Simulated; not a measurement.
# Dy4Ge4Al2, r2SCAN: a self-consistent calculation at fixed positions

Program: an electronic-structure code (development build), plane waves with its own PAW datasets. The cell is strained, with displaced atoms. It was generated, and needn't be a real material.

## Input

Lengths are in Å, energies in eV and positions fractional. Keys for the starting density, mixing and convergence are left out.

```yaml
crystal:
  lattice:
    - [7.347362, 0.06956, 0.022511]
    - [0.06956, 6.847575, -0.029534]
    - [0.013762, -0.018055, 4.203746]
  atoms:
    - { symbol: Dy, position: [0.174249, 0.67695, 0.513721] }
    - { symbol: Dy, position: [0.330807, 0.180776, 0.510504] }
    - { symbol: Dy, position: [0.815381, 0.319947, 0.507035] }
    - { symbol: Dy, position: [0.66622, 0.830838, 0.492666] }
    - { symbol: Ge, position: [0.625668, 0.121094, 0.005245] }
    - { symbol: Ge, position: [0.871639, 0.622112, 0.012042] }
    - { symbol: Ge, position: [0.374604, 0.877545, 0.992348] }
    - { symbol: Ge, position: [0.142934, 0.377148, 0.00674] }
    - { symbol: Al, position: [0.994717, 0.002114, 0.00567] }
    - { symbol: Al, position: [0.496929, 0.503037, 0.985315] }
kpoints:
  mp_grid: { grid: [3, 3, 4], shift: [0.5, 0.0, 0.0] }
magnetization:
  spin_polarized: false
scf:
  occupations: { method: gaussian, width: 0.0169 }
hamiltonian:
  pseudopotentials: { kind: paw }
  xc: r2scan
basis:
  ecutwfc: 500
```

## Result

- Free energy: -60752.9278 eV per cell, -6075.2928 eV per atom (its zero depends on the PAW datasets)
- Energy extrapolated to zero smearing: -60752.9223 eV per cell
- Valence electrons: 142
- k-points at the start of the run: 19
- Spin: not polarised

Electrons near each atom are the smooth valence density's integral over a sphere (radii in Å: Dy 1.40, Ge 1.40, Al 1.40). The spheres may overlap, only waves up to 11 Å⁻¹ are summed, and the values aren't ionic charges.

| Atom | Electrons |
|---|---|
| Dy 1 | 17.89 |
| Dy 2 | 17.91 |
| Dy 3 | 17.87 |
| Dy 4 | 17.89 |
| Ge 5 | 13.22 |
| Ge 6 | 13.11 |
| Ge 7 | 13.19 |
| Ge 8 | 13.15 |
| Al 9 | 1.86 |
| Al 10 | 1.94 |

Long-wave Fourier components of the smooth valence density, as the integral over the cell of the density times exp(-iG·r), in electrons:

| h k l | d, Å | Re | Im |
|---|---|---|---|
| 1 0 0 | 7.346 | -3.62 | -0.40 |
| 0 1 0 | 6.846 | 0.78 | -0.70 |
| 1 1 0 | 5.058 | -33.4 | 2.87 |
| 1 -1 0 | 4.960 | -34.3 | 0.29 |
| 0 0 1 | 4.204 | -13.3 | 1.25 |
| 2 0 0 | 3.673 | -33.8 | -1.08 |
| 1 0 1 | 3.659 | 3.65 | -1.35 |
| 1 0 -1 | 3.638 | -1.92 | -0.55 |
| 0 1 -1 | 3.596 | -1.02 | 0.46 |
| 0 1 1 | 3.568 | 0.06 | 0.80 |
| 0 2 0 | 3.423 | -30.2 | 0.80 |
| 2 1 0 | 3.264 | 13.7 | 2.78 |
| 1 1 -1 | 3.236 | -9.62 | -2.56 |
| 1 1 1 | 3.230 | -9.04 | 1.54 |

This state isn't known to be the ground state. Spin polarisation was switched off, and a magnetic state may lie much lower.
